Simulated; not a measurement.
# Cu2N2, PBEsol: a self-consistent calculation at fixed positions

Program: an electronic-structure code (development build), plane waves with its own PAW datasets. The cell is a known structure type with other elements put in, at an estimated volume. It was generated, and needn't be a real material.

## Input

Lengths are in Å, energies in eV and positions fractional. Keys for the starting density, mixing and convergence are left out.

```yaml
crystal:
  lattice:
    - [2.39980312, 1.77960144, 0.0]
    - [2.39980312, -1.77960144, 0.0]
    - [0.79670695, 0.0, -5.1883281]
  atoms:
    - { symbol: Cu, position: [0.5, 0.0, 0.0] }
    - { symbol: Cu, position: [0.0, 0.5, 0.5] }
    - { symbol: "N", position: [0.4721, 0.5279, 0.75] }
    - { symbol: "N", position: [0.5279, 0.4721, 0.25] }
kpoints:
  mp_grid: { grid: [6, 6, 4], shift: [0.0, 0.0, 0.0] }
magnetization:
  spin_polarized: false
scf:
  occupations: { method: gaussian, width: 0.0106 }
  lower_state_search: "off"
hamiltonian:
  pseudopotentials: { kind: paw }
  xc: pbesol
basis:
  ecutwfc: 420
```

## Result

- Free energy: -13930.9711 eV per cell, -3482.7428 eV per atom (its zero depends on the PAW datasets)
- Energy extrapolated to zero smearing: -13930.9709 eV per cell
- Valence electrons: 48
- k-points at the start of the run: 47
- Spin: not polarised

Electrons near each atom are the smooth valence density's integral over a sphere (radii in Å: Cu 1.40, N 1.02). The spheres may overlap, only waves up to 11 Å⁻¹ are summed, and the values aren't ionic charges.

| Atom | Electrons |
|---|---|
| Cu 1 | 19.09 |
| Cu 2 | 19.09 |
| N 3 | 4.69 |
| N 4 | 4.69 |

Long-wave Fourier components of the smooth valence density, as its integral over the cell times exp(-iG·r), in electrons:

| h k l | d, Å | Re | Im |
|---|---|---|---|
| 0 1 0 | 2.847 | -6.22 | 0.00 |
| 1 0 0 | 2.847 | -6.22 | 0.00 |
| 0 1 1 | 2.598 | 25.9 | 0.00 |
| 1 0 1 | 2.598 | -25.9 | 0.00 |
| 0 0 2 | 2.594 | 21.0 | 0.00 |
| 1 0 -1 | 2.405 | -26.6 | 0.00 |
| 0 1 -1 | 2.405 | 26.6 | 0.00 |
| 1 1 0 | 2.372 | -20.3 | 0.00 |
| 1 0 2 | 2.011 | 3.98 | 0.00 |
| 0 1 2 | 2.011 | 3.98 | 0.00 |
| 1 1 2 | 1.900 | -25.4 | 0.00 |
| 0 1 -2 | 1.836 | 3.27 | 0.00 |
| 1 0 -2 | 1.836 | 3.27 | 0.00 |
| 1 -1 0 | 1.780 | -17.6 | 0.00 |

This state isn't known to be the ground state.
